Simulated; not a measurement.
# GdB6Rh3NdSi, r2SCAN: a self-consistent calculation at fixed positions

Program: an electronic-structure code (development build), plane waves with its own PAW datasets. The cell is a stack of two films. It was generated, and needn't be a real material.

## Input

Lengths are in Å, energies in eV and positions fractional. Keys for the starting density, mixing and convergence are left out.

```yaml
crystal:
  lattice:
    - [4.249056, -0.002221, 0.008807]
    - [-0.002221, 4.265166, 0.010895]
    - [0.018629, 0.023045, 9.031967]
  atoms:
    - { symbol: Gd, position: [0.327643, 0.417421, 0.279507] }
    - { symbol: B, position: [0.518076, 0.917679, 0.062856] }
    - { symbol: B, position: [0.83019, 0.607123, 0.067026] }
    - { symbol: B, position: [0.102201, 0.911019, 0.060314] }
    - { symbol: B, position: [0.830112, 0.202462, 0.060403] }
    - { symbol: B, position: [0.819904, 0.905471, 0.368784] }
    - { symbol: B, position: [0.829108, 0.916272, 0.190268] }
    - { symbol: Rh, position: [0.70686, 0.892142, 0.829592] }
    - { symbol: Rh, position: [0.209161, 0.890591, 0.568014] }
    - { symbol: Rh, position: [0.713631, 0.38329, 0.564177] }
    - { symbol: Nd, position: [0.199768, 0.389836, 0.827969] }
    - { symbol: Si, position: [0.718436, 0.887844, 0.566939] }
kpoints:
  mp_grid: { grid: [4, 4, 2], shift: [0.0, 0.0, 0.5] }
magnetization:
  spin_polarized: false
scf:
  occupations: { method: fermi_dirac, width: 0.0539 }
  lower_state_search: standard
hamiltonian:
  pseudopotentials: { kind: paw }
  xc: r2scan
basis:
  ecutwfc: 500
```

## Result

- Free energy: -37507.8004 eV per cell, -3125.6500 eV per atom (its zero depends on the PAW datasets)
- Energy extrapolated to zero smearing: -37507.6928 eV per cell
- Valence electrons: 105
- k-points at the start of the run: 16
- Spin: not polarised

Electrons near each atom are the smooth valence density's integral over a sphere (radii in Å: Gd 1.40, B 1.15, Rh 1.40, Nd 1.40, Si 1.40). The spheres may overlap, only waves up to 11 Å⁻¹ are summed, and the values aren't ionic charges.

| Atom | Electrons |
|---|---|
| Gd 1 | 15.73 |
| B 2 | 3.22 |
| B 3 | 3.29 |
| B 4 | 3.44 |
| B 5 | 3.42 |
| B 6 | 3.01 |
| B 7 | 3.78 |
| Rh 8 | 16.36 |
| Rh 9 | 16.63 |
| Rh 10 | 16.60 |
| Nd 11 | 11.49 |
| Si 12 | 5.57 |

Long-wave Fourier components of the smooth valence density, as its integral over the cell times exp(-iG·r), in electrons:

| h k l | d, Å | Re | Im |
|---|---|---|---|
| 0 0 1 | 9.032 | -12.7 | 14.5 |
| 0 0 2 | 4.516 | -1.09 | -3.01 |
| 0 1 0 | 4.265 | -0.10 | 0.48 |
| 1 0 0 | 4.249 | -3.53 | 0.90 |
| 0 1 1 | 3.864 | -2.73 | 13.7 |
| 1 0 1 | 3.851 | -9.34 | 7.14 |
| 0 1 -1 | 3.849 | 10.5 | -8.43 |
| 1 0 -1 | 3.839 | 13.2 | 0.74 |
| 0 1 2 | 3.109 | 8.54 | 1.11 |
| 1 0 2 | 3.101 | 6.76 | 4.69 |
| 0 1 -2 | 3.093 | 7.14 | 6.22 |
| 1 0 -2 | 3.088 | 4.03 | 11.5 |
| 1 -1 0 | 3.012 | 7.40 | 3.90 |
| 0 0 3 | 3.011 | -17.0 | 23.5 |

This state isn't known to be the ground state.
